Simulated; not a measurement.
# Os2Ga4SeS2, r2SCAN: a self-consistent calculation at fixed positions

Program: an electronic-structure code (development build), plane waves with its own PAW datasets. The cell is a stack of two films. It was generated, and needn't be a real material.

## Input

Lengths are in Å, energies in eV and positions fractional. Keys for the starting density, mixing and convergence are left out.

```yaml
crystal:
  lattice:
    - [4.483588, 0.212422, -0.112488]
    - [2.057471, -3.804254, -0.117689]
    - [-0.203699, 0.128229, 8.583179]
  atoms:
    - { symbol: Os, position: [0.988777, 0.767001, 0.1279], spin: 2.0 }
    - { symbol: Os, position: [0.011819, 0.232642, 0.397377], spin: 2.0 }
    - { symbol: Ga, position: [0.674808, 0.426675, 0.104154] }
    - { symbol: Ga, position: [0.296266, 0.090506, 0.143345] }
    - { symbol: Ga, position: [0.352721, 0.58617, 0.374187] }
    - { symbol: Ga, position: [0.663166, 0.884268, 0.383489] }
    - { symbol: Se, position: [0.502573, 0.402496, 0.75785] }
    - { symbol: S, position: [0.800185, 0.72221, 0.868994] }
    - { symbol: S, position: [0.125287, 0.068021, 0.67697] }
kpoints:
  mp_grid: { grid: [5, 5, 2], shift: [0.5, 0.0, 0.5] }
magnetization:
  spin_polarized: true
scf:
  occupations: { method: fermi_dirac }
hamiltonian:
  pseudopotentials: { kind: paw }
  xc: r2scan
basis:
  ecutwfc: 500
```

## Result

- Free energy: -45243.4297 eV per cell, -5027.0477 eV per atom (its zero depends on the PAW datasets)
- Energy extrapolated to zero smearing: -45243.3692 eV per cell
- Valence electrons: 112
- k-points at the start of the run: 25
- Spin: collinear, with every site's spin moment under 0.01 μB

Electrons near each atom are the smooth valence density's integral over a sphere (radii in Å: Os 1.40, Ga 1.40, Se 1.40, S 1.32). The spheres may overlap, only waves up to 11 Å⁻¹ are summed, and the values aren't ionic charges.

| Atom | Electrons |
|---|---|
| Os 1 | 15.18 |
| Os 2 | 15.05 |
| Ga 3 | 12.39 |
| Ga 4 | 12.61 |
| Ga 5 | 12.49 |
| Ga 6 | 12.51 |
| Se 7 | 14.80 |
| S 8 | 5.31 |
| S 9 | 5.14 |

Long-wave Fourier components of the smooth valence density, as its integral over the cell times exp(-iG·r), in electrons:

| h k l | d, Å | Re | Im |
|---|---|---|---|
| 0 0 1 | 8.572 | 0.05 | -29.8 |
| 0 0 2 | 4.286 | -11.4 | 2.24 |
| 1 0 0 | 4.044 | -5.01 | 0.91 |
| 0 1 0 | 3.896 | -6.71 | -3.04 |
| 1 1 0 | 3.723 | 8.81 | -1.69 |
| 1 0 -1 | 3.698 | 3.04 | 15.5 |
| 1 0 1 | 3.618 | -1.72 | -5.89 |
| 0 1 -1 | 3.593 | -11.8 | 12.2 |
| 0 1 1 | 3.502 | 4.49 | -6.15 |
| 1 1 -1 | 3.491 | 7.14 | -4.39 |
| 1 1 1 | 3.344 | -6.89 | 12.5 |
| 1 0 -2 | 2.984 | 14.5 | 11.2 |
| 0 1 -2 | 2.933 | 8.85 | 8.05 |
| 1 0 2 | 2.900 | 7.14 | -0.27 |

This state isn't known to be the ground state.
